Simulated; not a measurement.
# Ta3B4, a composed functional: a self-consistent calculation at fixed positions

Program: an electronic-structure code (development build), plane waves with its own PAW datasets. The cell is a known structure type with other elements put in, at an estimated volume, with no exact symmetry. It was generated, and needn't be a real material.

## Input

Lengths are in Å, energies in eV and positions fractional. Keys for the starting density, mixing and convergence are left out.

```yaml
crystal:
  lattice:
    - [-0.02897179, -0.03584566, 3.15283909]
    - [3.35742963, 0.04048476, -0.03045317]
    - [1.77933832, 7.14392684, -1.6718115]
  atoms:
    - { symbol: Ta, position: [0.50964, 0.027027, 5.9e-05] }
    - { symbol: B, position: [0.356902, 0.640017, 0.742112] }
    - { symbol: B, position: [0.639692, 0.373875, 0.258848] }
    - { symbol: Ta, position: [0.150178, 0.814277, 0.352925] }
    - { symbol: Ta, position: [0.80642, 0.172899, 0.652058] }
    - { symbol: B, position: [0.962892, 0.537708, 0.900353] }
    - { symbol: B, position: [0.067671, 0.448719, 0.107955] }
kpoints:
  mp_grid: { grid: [6, 6, 3], shift: [0.5, 0.0, 0.5] }
magnetization:
  spin_polarized: false
scf:
  occupations: { method: gaussian, width: 0.0103 }
  lower_state_search: "off"
hamiltonian:
  pseudopotentials: { kind: paw }
  xc: { exchange: r2scan, correlation: pbesol }
basis:
  ecutwfc: 500
```

## Result

- Free energy: -30502.2375 eV per cell, -4357.4625 eV per atom (its zero depends on the PAW datasets)
- Energy extrapolated to zero smearing: -30502.2375 eV per cell
- Valence electrons: 51
- k-points at the start of the run: 54
- Spin: not polarised

Electrons near each atom are the smooth valence density's integral over a sphere (radii in Å: Ta 1.40, B 1.15). The spheres may overlap, only waves up to 11 Å⁻¹ are summed, and the values aren't ionic charges.

| Atom | Electrons |
|---|---|
| Ta 1 | 11.64 |
| B 2 | 3.15 |
| B 3 | 3.17 |
| Ta 4 | 11.37 |
| Ta 5 | 11.37 |
| B 6 | 3.69 |
| B 7 | 3.68 |

Long-wave Fourier components of the smooth valence density, as the integral over the cell of the density times exp(-iG·r), in electrons:

| h k l | d, Å | Re | Im |
|---|---|---|---|
| 0 0 1 | 7.103 | 1.80 | 0.10 |
| 0 0 2 | 3.551 | 0.49 | 0.12 |
| 0 1 1 | 3.284 | 8.91 | -1.03 |
| 0 1 0 | 3.249 | 8.17 | -1.04 |
| 1 0 -1 | 3.092 | -0.32 | 1.09 |
| 1 0 0 | 3.063 | 0.56 | 1.00 |
| 0 1 2 | 2.770 | -5.41 | -1.25 |
| 0 1 -1 | 2.708 | -5.24 | -1.85 |
| 1 0 -2 | 2.651 | -13.4 | -1.56 |
| 1 0 1 | 2.597 | -12.9 | -1.13 |
| 0 0 3 | 2.368 | 13.3 | -0.37 |
| 1 -1 -1 | 2.318 | 4.28 | 0.82 |
| 1 1 0 | 2.277 | 4.12 | 2.60 |
| 1 -1 -2 | 2.226 | -10.3 | -0.96 |

This state isn't known to be the ground state.
